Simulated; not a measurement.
# SSe, a composed functional: a self-consistent calculation at fixed positions

Program: an electronic-structure code (development build), plane waves with its own PAW datasets. The cell is a known structure type with other elements put in, at an estimated volume. It was generated, and needn't be a real material.

## Input

Lengths are in Å, energies in eV and positions fractional. Keys for the starting density, mixing and convergence are left out.

```yaml
crystal:
  lattice:
    - [0.0, 2.748105, 2.748105]
    - [2.748105, 0.0, 2.748105]
    - [2.748105, 2.748105, 0.0]
  atoms:
    - { symbol: S, position: [0.5, 0.5, 0.5] }
    - { symbol: Se, position: [0.0, 0.0, 0.0] }
kpoints:
  mp_grid: { grid: [6, 6, 6], shift: [0.0, 0.0, 0.0] }
magnetization:
  spin_polarized: false
scf:
  occupations: { method: fermi_dirac }
  lower_state_search: "off"
hamiltonian:
  pseudopotentials: { kind: paw }
  xc: { exchange: b88, correlation: none }
basis:
  ecutwfc: 420
```

## Result

- Free energy: -6322.0788 eV per cell, -3161.0394 eV per atom (its zero depends on the PAW datasets)
- Energy extrapolated to zero smearing: -6322.0606 eV per cell
- Valence electrons: 22
- k-points at the start of the run: 16
- Spin: not polarised

Electrons near each atom are the smooth valence density's integral over a sphere (radii in Å: S 1.32, Se 1.40). The spheres may overlap, only waves up to 11 Å⁻¹ are summed, and the values aren't ionic charges.

| Atom | Electrons |
|---|---|
| S 1 | 5.05 |
| Se 2 | 14.74 |

Long-wave Fourier components of the smooth valence density, as its integral over the cell times exp(-iG·r), in electrons:

| h k l | d, Å | Re | Im |
|---|---|---|---|
| 0 1 0 | 3.173 | 8.39 | 0.00 |
| 1 0 0 | 3.173 | 8.39 | 0.00 |
| 1 1 1 | 3.173 | 8.39 | 0.00 |
| 0 0 1 | 3.173 | 8.39 | 0.00 |
| 0 1 1 | 2.748 | 12.4 | 0.00 |
| 1 0 1 | 2.748 | 12.4 | 0.00 |
| 1 1 0 | 2.748 | 12.4 | 0.00 |
| 0 1 -1 | 1.943 | 8.24 | 0.00 |
| 1 0 -1 | 1.943 | 8.24 | 0.00 |
| 1 1 2 | 1.943 | 8.24 | 0.00 |
| 1 -1 0 | 1.943 | 8.24 | 0.00 |
| 1 2 1 | 1.943 | 8.24 | 0.00 |
| 2 1 1 | 1.943 | 8.24 | 0.00 |
| 0 2 1 | 1.657 | 6.16 | 0.00 |

This state isn't known to be the ground state.
